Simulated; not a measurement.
# Cu2Ba2Te6Y2, r2SCAN: a self-consistent calculation at fixed positions

Program: an electronic-structure code (development build), plane waves with its own PAW datasets. The cell is a slab in vacuum. It was generated, and needn't be a real material.

## Input

Lengths are in Å, energies in eV and positions fractional. Keys for the starting density, mixing and convergence are left out.

```yaml
crystal:
  lattice:
    - [4.559168, 0.0, 0.0]
    - [0.288961, -11.296842, 0.0]
    - [0.0, 0.0, 20.290215]
  atoms:
    - { symbol: Cu, position: [0.680918, 0.754598, 0.168262] }
    - { symbol: Cu, position: [0.684802, 0.255426, 0.11805] }
    - { symbol: Ba, position: [0.191614, 0.754274, 0.329228] }
    - { symbol: Ba, position: [0.678393, 0.252845, 0.331386] }
    - { symbol: Te, position: [0.685349, 0.943417, 0.245353] }
    - { symbol: Te, position: [0.689593, 0.441, 0.039186] }
    - { symbol: Te, position: [0.682249, 0.059556, 0.038982] }
    - { symbol: Te, position: [0.680369, 0.56289, 0.245257] }
    - { symbol: "Y", position: [0.182819, 0.002716, 0.140315] }
    - { symbol: "Y", position: [0.184859, 0.497324, 0.142087] }
    - { symbol: Te, position: [0.181224, 0.756613, 0.094831] }
    - { symbol: Te, position: [0.174289, 0.256809, 0.192146] }
kpoints:
  mp_grid: { grid: [4, 2, 1], shift: [0.5, 0.5, 0.0] }
magnetization:
  spin_polarized: false
scf:
  occupations: { method: fermi_dirac }
  lower_state_search: "off"
hamiltonian:
  pseudopotentials: { kind: paw }
  xc: r2scan
basis:
  ecutwfc: 500
```

## Result

- Free energy: -74891.4360 eV per cell, -6240.9530 eV per atom (its zero depends on the PAW datasets)
- Energy extrapolated to zero smearing: -74891.3325 eV per cell
- Valence electrons: 176
- k-points at the start of the run: 4
- Spin: not polarised

Electrons near each atom are the smooth valence density's integral over a sphere (radii in Å: Cu 1.40, Ba 1.40, Te 1.40, Y 1.40). The spheres may overlap, only waves up to 11 Å⁻¹ are summed, and the values aren't ionic charges.

| Atom | Electrons |
|---|---|
| Cu 1 | 18.38 |
| Cu 2 | 18.33 |
| Ba 3 | 7.29 |
| Ba 4 | 7.27 |
| Te 5 | 14.20 |
| Te 6 | 14.10 |
| Te 7 | 14.08 |
| Te 8 | 14.20 |
| Y 9 | 8.75 |
| Y 10 | 8.75 |
| Te 11 | 14.18 |
| Te 12 | 14.26 |

Long-wave Fourier components of the smooth valence density, as its integral over the cell times exp(-iG·r), in electrons:

| h k l | d, Å | Re | Im |
|---|---|---|---|
| 0 0 1 | 20.290 | 78.1 | -126 |
| 0 1 0 | 11.297 | 0.17 | -0.35 |
| 0 0 2 | 10.145 | -30.8 | -79.4 |
| 0 1 1 | 9.870 | 6.32 | -7.79 |
| 0 1 -1 | 9.870 | -6.07 | -7.82 |
| 0 1 2 | 7.548 | -2.90 | -14.9 |
| 0 1 -2 | 7.548 | 3.52 | -15.0 |
| 0 0 3 | 6.763 | -26.5 | -18.7 |
| 0 1 3 | 5.803 | -11.5 | -5.94 |
| 0 1 -3 | 5.803 | 12.4 | -5.28 |
| 0 2 0 | 5.648 | -18.8 | 4.24 |
| 0 2 1 | 5.441 | 2.46 | 23.5 |
| 0 2 -1 | 5.441 | -3.78 | -18.9 |
| 0 0 4 | 5.073 | -12.2 | -8.07 |

This state isn't known to be the ground state.
